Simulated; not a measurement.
# As4Au2Pr2, r2SCAN: a self-consistent calculation at fixed positions

Program: an electronic-structure code (development build), plane waves with its own PAW datasets. The cell is a known structure type with other elements put in, at an estimated volume. It was generated, and needn't be a real material.

## Input

Lengths are in Å, energies in eV and positions fractional. Keys for the starting density, mixing and convergence are left out.

```yaml
crystal:
  lattice:
    - [4.02223539, 0.0, 0.0]
    - [0.0, 4.06183534, 0.0]
    - [0.0, 0.0, 10.52772864]
  atoms:
    - { symbol: As, position: [0.25, 0.25, 0.1793] }
    - { symbol: As, position: [0.75, 0.75, 0.8207] }
    - { symbol: Au, position: [0.25, 0.75, 0.0001] }
    - { symbol: Au, position: [0.75, 0.25, 0.9999] }
    - { symbol: Pr, position: [0.25, 0.25, 0.7301], spin: 2.0 }
    - { symbol: Pr, position: [0.75, 0.75, 0.2699], spin: -2.0 }
    - { symbol: As, position: [0.25, 0.75, 0.4955] }
    - { symbol: As, position: [0.75, 0.25, 0.5045] }
kpoints:
  mp_grid: { grid: [5, 5, 2], shift: [0.5, 0.0, 0.5] }
magnetization:
  spin_polarized: true
scf:
  occupations: { method: fermi_dirac }
hamiltonian:
  pseudopotentials: { kind: paw }
  xc: r2scan
basis:
  ecutwfc: 500
```

## Result

- Free energy: -59689.7637 eV per cell, -7461.2205 eV per atom (its zero depends on the PAW datasets)
- Energy extrapolated to zero smearing: -59689.7200 eV per cell
- Valence electrons: 124
- k-points at the start of the run: 9
- Spin: collinear
- Total spin moment of the cell: about 0.0 μB

Electrons near each atom are the smooth valence density's integral over a sphere (radii in Å: As 1.40, Au 1.40, Pr 1.40). The spheres may overlap, only waves up to 11 Å⁻¹ are summed, and the values aren't ionic charges. The spin moments are the program's own, from other spheres that don't overlap.

| Atom | Electrons | Spin moment, μB |
|---|---|---|
| As 1 | 14.18 | 0.03 |
| As 2 | 14.18 | -0.03 |
| Au 3 | 17.92 | 0.00 |
| Au 4 | 17.92 | 0.00 |
| Pr 5 | 10.42 | 2.05 |
| Pr 6 | 10.42 | -2.05 |
| As 7 | 13.95 | 0.00 |
| As 8 | 13.95 | 0.00 |

Long-wave Fourier components of the smooth valence density, as its integral over the cell times exp(-iG·r), in electrons:

| h k l | d, Å | Re | Im |
|---|---|---|---|
| 0 0 1 | 10.528 | 17.0 | 0.00 |
| 0 0 2 | 5.264 | 23.1 | 0.00 |
| 0 1 1 | 3.790 | -5.50 | 0.00 |
| 0 1 -1 | 3.790 | 5.50 | 0.00 |
| 1 0 1 | 3.757 | -6.87 | 0.00 |
| 1 0 -1 | 3.757 | 6.87 | 0.00 |
| 0 0 3 | 3.509 | -11.9 | 0.00 |
| 0 1 2 | 3.216 | -20.5 | 0.00 |
| 0 1 -2 | 3.216 | 20.5 | 0.00 |
| 1 0 2 | 3.196 | -18.1 | 0.00 |
| 1 0 -2 | 3.196 | 18.1 | 0.00 |
| 1 1 0 | 2.858 | 12.2 | 0.00 |
| 1 -1 0 | 2.858 | -12.2 | 0.00 |
| 1 1 1 | 2.758 | -4.20 | 0.00 |

This state isn't known to be the ground state. An open f shell has many self-consistent states, and a run often ends in a higher one.
